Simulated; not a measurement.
# Li4Ca2, PBE: a self-consistent calculation at fixed positions

Program: an electronic-structure code (development build), plane waves with its own PAW datasets. The cell matches entry 1536964 of the Crystallography Open Database, at 1.037 times its volume per atom.

## Input

Lengths are in Å, energies in eV and positions fractional. Keys for the starting density, mixing and convergence are left out.

```yaml
crystal:
  lattice:
    - [0.0, 4.481922, 4.481922]
    - [4.481922, 0.0, 4.481922]
    - [4.481922, 4.481922, 0.0]
  atoms:
    - { symbol: Li, position: [0.625, 0.625, 0.625] }
    - { symbol: Li, position: [0.125, 0.625, 0.625] }
    - { symbol: Li, position: [0.625, 0.625, 0.125] }
    - { symbol: Li, position: [0.625, 0.125, 0.625] }
    - { symbol: Ca, position: [0.0, 0.0, 0.0] }
    - { symbol: Ca, position: [0.25, 0.25, 0.25] }
kpoints:
  mp_grid: { grid: [4, 4, 4], shift: [0.0, 0.0, 0.0] }
magnetization:
  spin_polarized: false
scf:
  occupations: { method: fermi_dirac, width: 0.0915 }
  lower_state_search: "off"
hamiltonian:
  pseudopotentials: { kind: paw }
  xc: pbe
basis:
  ecutwfc: 420
```

## Result

- Free energy: -4452.5382 eV per cell, -742.0897 eV per atom (its zero depends on the PAW datasets)
- Energy extrapolated to zero smearing: -4452.4661 eV per cell
- Valence electrons: 32
- k-points at the start of the run: 8
- Spin: not polarised

Electrons near each atom are the smooth valence density's integral over a sphere (radii in Å: Li 1.40, Ca 1.40). The spheres may overlap, only waves up to 11 Å⁻¹ are summed, and the values aren't ionic charges.

| Atom | Electrons |
|---|---|
| Li 1 | 2.45 |
| Li 2 | 2.45 |
| Li 3 | 2.45 |
| Li 4 | 2.45 |
| Ca 5 | 8.29 |
| Ca 6 | 8.29 |

Long-wave Fourier components of the smooth valence density, as its integral over the cell times exp(-iG·r), in electrons:

| h k l | d, Å | Re | Im |
|---|---|---|---|
| 0 0 1 | 5.175 | 4.34 | -4.34 |
| 0 1 0 | 5.175 | 4.34 | -4.34 |
| 1 0 0 | 5.175 | 4.34 | -4.34 |
| 1 1 1 | 5.175 | 4.34 | 4.34 |
| 1 2 1 | 3.169 | 11.5 | 0.00 |
| 2 1 1 | 3.169 | 11.5 | 0.00 |
| 0 1 -1 | 3.169 | 11.5 | 0.00 |
| 1 0 -1 | 3.169 | 11.5 | 0.00 |
| 1 1 2 | 3.169 | 11.5 | 0.00 |
| 1 -1 0 | 3.169 | 11.5 | 0.00 |
| 0 1 2 | 2.703 | 7.50 | 7.50 |
| 0 2 1 | 2.703 | 7.50 | 7.50 |
| 1 0 2 | 2.703 | 7.50 | 7.50 |
| 1 1 -1 | 2.703 | 7.50 | -7.50 |

This state isn't known to be the ground state.
